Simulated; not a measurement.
# Hf2Te2Ge2, PBE: a self-consistent calculation at fixed positions

Program: an electronic-structure code (development build), plane waves with its own PAW datasets. The cell matches entry 1538440 of the Crystallography Open Database, at 0.991 times its volume per atom.

## Input

Lengths are in Å, energies in eV and positions fractional. Keys for the starting density, mixing and convergence are left out.

```yaml
crystal:
  lattice:
    - [3.857643, 0.0, 0.0]
    - [0.0, 3.857643, 0.0]
    - [0.0, 0.0, 8.472858]
  atoms:
    - { symbol: Hf, position: [0.0, 0.5, 0.241] }
    - { symbol: Hf, position: [0.5, 0.0, 0.759] }
    - { symbol: Te, position: [0.0, 0.5, 0.62] }
    - { symbol: Te, position: [0.5, 0.0, 0.38] }
    - { symbol: Ge, position: [0.0, 0.0, 0.0] }
    - { symbol: Ge, position: [0.5, 0.5, 0.0] }
kpoints:
  mp_grid: { grid: [5, 5, 2], shift: [0.5, 0.5, 0.5] }
magnetization:
  spin_polarized: false
scf:
  occupations: { method: fermi_dirac }
  lower_state_search: "off"
hamiltonian:
  pseudopotentials: { kind: paw }
  xc: pbe
basis:
  ecutwfc: 420
```

## Result

- Free energy: -53996.4644 eV per cell, -8999.4107 eV per atom (its zero depends on the PAW datasets)
- Energy extrapolated to zero smearing: -53996.4253 eV per cell
- Valence electrons: 112
- k-points at the start of the run: 6
- Spin: not polarised

Electrons near each atom are the smooth valence density's integral over a sphere (radii in Å: Hf 1.40, Te 1.40, Ge 1.40). The spheres may overlap, only waves up to 11 Å⁻¹ are summed, and the values aren't ionic charges.

| Atom | Electrons |
|---|---|
| Hf 1 | 23.96 |
| Hf 2 | 23.96 |
| Te 3 | 14.29 |
| Te 4 | 14.29 |
| Ge 5 | 13.16 |
| Ge 6 | 13.16 |

Long-wave Fourier components of the smooth valence density, as its integral over the cell times exp(-iG·r), in electrons:

| h k l | d, Å | Re | Im |
|---|---|---|---|
| 0 0 1 | 8.473 | 7.70 | 0.00 |
| 0 0 2 | 4.236 | -17.0 | 0.00 |
| 0 1 1 | 3.511 | 0.00 | 23.5 |
| 0 1 -1 | 3.511 | 0.00 | -23.5 |
| 1 0 1 | 3.511 | 0.00 | -23.5 |
| 1 0 -1 | 3.511 | 0.00 | 23.5 |
| 0 1 2 | 2.852 | 0.00 | 21.8 |
| 0 1 -2 | 2.852 | 0.00 | -21.8 |
| 1 0 2 | 2.852 | 0.00 | -21.8 |
| 1 0 -2 | 2.852 | 0.00 | 21.8 |
| 0 0 3 | 2.824 | 24.2 | 0.00 |
| 1 1 0 | 2.728 | -31.3 | 0.00 |
| 1 -1 0 | 2.728 | -31.3 | 0.00 |
| 1 1 1 | 2.596 | 27.9 | 0.00 |

This state isn't known to be the ground state.
